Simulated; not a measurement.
# Ba2Ga2H2Sn2, PBE: a self-consistent calculation at fixed positions

Program: an electronic-structure code (development build), plane waves with its own PAW datasets. The cell is disordered. It was generated, and needn't be a real material.

## Input

Lengths are in Å, energies in eV and positions fractional. Keys for the starting density, mixing and convergence are left out.

```yaml
crystal:
  lattice:
    - [6.942063, -0.167463, 0.174099]
    - [0.120945, 5.498487, 0.179363]
    - [-0.117271, 0.665628, 5.459829]
  atoms:
    - { symbol: Ba, position: [0.767709, 0.243709, 0.65507] }
    - { symbol: Ba, position: [0.916063, 0.683936, 0.09336] }
    - { symbol: Ga, position: [0.382383, 0.524742, 0.397052] }
    - { symbol: Ga, position: [0.546502, 0.139557, 0.173017] }
    - { symbol: H, position: [0.538478, 0.862022, 0.953356] }
    - { symbol: H, position: [0.846715, 0.136983, 0.20299] }
    - { symbol: Sn, position: [0.30401, 0.898382, 0.679031] }
    - { symbol: Sn, position: [0.162113, 0.164525, 0.218095] }
kpoints:
  mp_grid: { grid: [3, 4, 4], shift: [0.5, 0.5, 0.5] }
magnetization:
  spin_polarized: false
scf:
  occupations: { method: fermi_dirac }
  lower_state_search: "off"
hamiltonian:
  pseudopotentials: { kind: paw }
  xc: pbe
basis:
  ecutwfc: 420
```

## Result

- Free energy: -31544.9860 eV per cell, -3943.1232 eV per atom (its zero depends on the PAW datasets)
- Energy extrapolated to zero smearing: -31544.9233 eV per cell
- Valence electrons: 76
- k-points at the start of the run: 24
- Spin: not polarised

Electrons near each atom are the smooth valence density's integral over a sphere (radii in Å: Ba 1.40, Ga 1.40, H 0.66, Sn 1.40). The spheres may overlap, only waves up to 11 Å⁻¹ are summed, and the values aren't ionic charges.

| Atom | Electrons |
|---|---|
| Ba 1 | 7.41 |
| Ba 2 | 7.41 |
| Ga 3 | 11.80 |
| Ga 4 | 11.92 |
| H 5 | 0.58 |
| H 6 | 0.60 |
| Sn 7 | 12.16 |
| Sn 8 | 12.35 |

Long-wave Fourier components of the smooth valence density, as its integral over the cell times exp(-iG·r), in electrons:

| h k l | d, Å | Re | Im |
|---|---|---|---|
| 1 0 0 | 6.946 | -10.7 | -14.2 |
| 0 1 0 | 5.438 | 9.99 | -10.7 |
| 0 0 1 | 5.437 | -3.51 | -16.7 |
| 1 -1 0 | 4.285 | -5.79 | -6.30 |
| 1 0 1 | 4.283 | 3.38 | 11.6 |
| 1 0 -1 | 4.280 | 11.0 | 6.81 |
| 1 1 0 | 4.279 | 4.22 | -0.99 |
| 0 1 1 | 4.177 | -6.31 | 1.74 |
| 0 1 -1 | 3.581 | 21.0 | -5.67 |
| 1 -1 -1 | 3.580 | -3.13 | 6.81 |
| 1 1 1 | 3.579 | -3.20 | 14.0 |
| 2 0 0 | 3.473 | -3.76 | 6.64 |
| 1 -1 1 | 3.185 | 0.73 | -23.4 |
| 1 1 -1 | 3.181 | -27.1 | -5.11 |

This state isn't known to be the ground state.
